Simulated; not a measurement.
# Co4Ge4, PBE: a self-consistent calculation at fixed positions

Program: an electronic-structure code (development build), plane waves with its own PAW datasets. The cell is a known structure type with other elements put in, at an estimated volume. It was generated, and needn't be a real material.

## Input

Lengths are in Å, energies in eV and positions fractional. Keys for the starting density, mixing and convergence are left out.

```yaml
crystal:
  lattice:
    - [6.099654, 0.0, 0.0]
    - [0.0, 5.448999, 0.0]
    - [0.0, 0.0, 3.389236]
  atoms:
    - { symbol: Co, position: [0.192, 0.01, 0.25] }
    - { symbol: Co, position: [0.808, 0.99, 0.75] }
    - { symbol: Co, position: [0.692, 0.49, 0.75] }
    - { symbol: Co, position: [0.308, 0.51, 0.25] }
    - { symbol: Ge, position: [0.59, 0.185, 0.25] }
    - { symbol: Ge, position: [0.41, 0.815, 0.75] }
    - { symbol: Ge, position: [0.09, 0.315, 0.75] }
    - { symbol: Ge, position: [0.91, 0.685, 0.25] }
kpoints:
  mp_grid: { grid: [3, 4, 5], shift: [0.0, 0.0, 0.5] }
magnetization:
  spin_polarized: false
scf:
  occupations: { method: fermi_dirac }
  lower_state_search: "off"
hamiltonian:
  pseudopotentials: { kind: paw }
  xc: pbe
basis:
  ecutwfc: 420
```

## Result

- Free energy: -37685.8664 eV per cell, -4710.7333 eV per atom (its zero depends on the PAW datasets)
- Energy extrapolated to zero smearing: -37685.7480 eV per cell
- Valence electrons: 124
- k-points at the start of the run: 18
- Spin: not polarised

Electrons near each atom are the smooth valence density's integral over a sphere (radii in Å: Co 1.39, Ge 1.40). The spheres may overlap, only waves up to 11 Å⁻¹ are summed, and the values aren't ionic charges.

| Atom | Electrons |
|---|---|
| Co 1 | 16.85 |
| Co 2 | 16.85 |
| Co 3 | 16.85 |
| Co 4 | 16.85 |
| Ge 5 | 13.13 |
| Ge 6 | 13.13 |
| Ge 7 | 13.13 |
| Ge 8 | 13.13 |

Long-wave Fourier components of the smooth valence density, as the integral over the cell of the density times exp(-iG·r), in electrons:

| h k l | d, Å | Re | Im |
|---|---|---|---|
| 1 1 0 | 4.064 | 5.38 | 0.00 |
| 1 -1 0 | 4.064 | 5.38 | 0.00 |
| 2 0 0 | 3.050 | -21.5 | 0.00 |
| 1 0 1 | 2.963 | -26.3 | 0.00 |
| 1 0 -1 | 2.963 | 26.3 | 0.00 |
| 0 2 0 | 2.724 | 22.5 | 0.00 |
| 2 1 0 | 2.661 | -31.7 | 0.00 |
| 2 -1 0 | 2.661 | 31.7 | 0.00 |
| 1 1 1 | 2.603 | 26.3 | 0.00 |
| 1 1 -1 | 2.603 | -26.3 | 0.00 |
| 1 -1 1 | 2.603 | -26.3 | 0.00 |
| 1 -1 -1 | 2.603 | 26.3 | 0.00 |
| 1 2 0 | 2.488 | 8.16 | 0.00 |
| 1 -2 0 | 2.488 | -8.16 | 0.00 |

This state isn't known to be the ground state. Spin polarisation was switched off, and a magnetic state may lie much lower.
